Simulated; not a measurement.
# Sn8Ru2Sc2, a composed functional: a self-consistent calculation at fixed positions

Program: an electronic-structure code (development build), plane waves with its own PAW datasets. The cell is a known structure type with other elements put in, then strained and with its atoms displaced. It was generated, and needn't be a real material.

## Input

Lengths are in Å, energies in eV and positions fractional. Keys for the starting density, mixing and convergence are left out.

```yaml
crystal:
  lattice:
    - [0.123792, 7.007517, 0.110997]
    - [6.923656, 0.123792, -0.084608]
    - [3.595037, 3.472099, -5.668984]
  atoms:
    - { symbol: Sn, position: [0.714445, 0.498194, 0.274236] }
    - { symbol: Sn, position: [0.555487, 0.028997, 0.259752] }
    - { symbol: Sn, position: [0.030593, 0.17254, 0.288725] }
    - { symbol: Sn, position: [0.203501, 0.701922, 0.281746] }
    - { symbol: Sn, position: [0.775597, 0.292804, 0.739657] }
    - { symbol: Sn, position: [0.980785, 0.803842, 0.704588] }
    - { symbol: Sn, position: [0.437988, 0.97502, 0.745597] }
    - { symbol: Sn, position: [0.312112, 0.493777, 0.721129] }
    - { symbol: Ru, position: [0.233743, 0.221133, 0.517734] }
    - { symbol: Ru, position: [0.738011, 0.748987, 0.519276] }
    - { symbol: Sc, position: [0.001622, 0.000379, 0.010884] }
    - { symbol: Sc, position: [0.495467, 0.468589, 0.019616] }
kpoints:
  mp_grid: { grid: [3, 3, 3], shift: [0.0, 0.5, 0.0] }
magnetization:
  spin_polarized: false
scf:
  occupations: { method: fermi_dirac }
  lower_state_search: "off"
hamiltonian:
  pseudopotentials: { kind: paw }
  xc: { exchange: { b88: 0.49, pbe: 0.51 }, correlation: pbesol }
basis:
  ecutwfc: 420
```

## Result

- Free energy: -64424.2310 eV per cell, -5368.6859 eV per atom (its zero depends on the PAW datasets)
- Energy extrapolated to zero smearing: -64424.1133 eV per cell
- Valence electrons: 166
- k-points at the start of the run: 14
- Spin: not polarised

Electrons near each atom are the smooth valence density's integral over a sphere (radii in Å: Sn 1.40, Ru 1.40, Sc 1.40). The spheres may overlap, only waves up to 11 Å⁻¹ are summed, and the values aren't ionic charges.

| Atom | Electrons |
|---|---|
| Sn 1 | 12.21 |
| Sn 2 | 12.35 |
| Sn 3 | 12.35 |
| Sn 4 | 12.25 |
| Sn 5 | 12.29 |
| Sn 6 | 12.33 |
| Sn 7 | 12.31 |
| Sn 8 | 12.24 |
| Ru 9 | 15.11 |
| Ru 10 | 15.13 |
| Sc 11 | 9.65 |
| Sc 12 | 9.65 |

Long-wave Fourier components of the smooth valence density, as its integral over the cell times exp(-iG·r), in electrons:

| h k l | d, Å | Re | Im |
|---|---|---|---|
| 1 0 0 | 6.050 | -0.15 | -0.67 |
| 0 1 1 | 5.977 | -3.31 | -4.40 |
| 1 0 1 | 5.874 | -0.83 | -1.23 |
| 0 1 0 | 5.843 | 5.08 | -1.92 |
| 0 0 1 | 5.679 | -23.4 | 1.50 |
| 1 1 1 | 5.013 | 19.7 | 1.59 |
| 1 -1 0 | 4.835 | 18.2 | -5.52 |
| 1 1 0 | 3.767 | 2.79 | -1.50 |
| 1 -1 -1 | 3.757 | -10.9 | -2.17 |
| 1 1 2 | 3.749 | -5.14 | 0.83 |
| 1 -1 1 | 3.609 | -5.85 | 0.65 |
| 2 0 1 | 3.501 | -0.36 | 1.22 |
| 0 2 1 | 3.459 | 7.72 | 1.66 |
| 1 0 -1 | 3.377 | -7.00 | 2.98 |

This state isn't known to be the ground state.
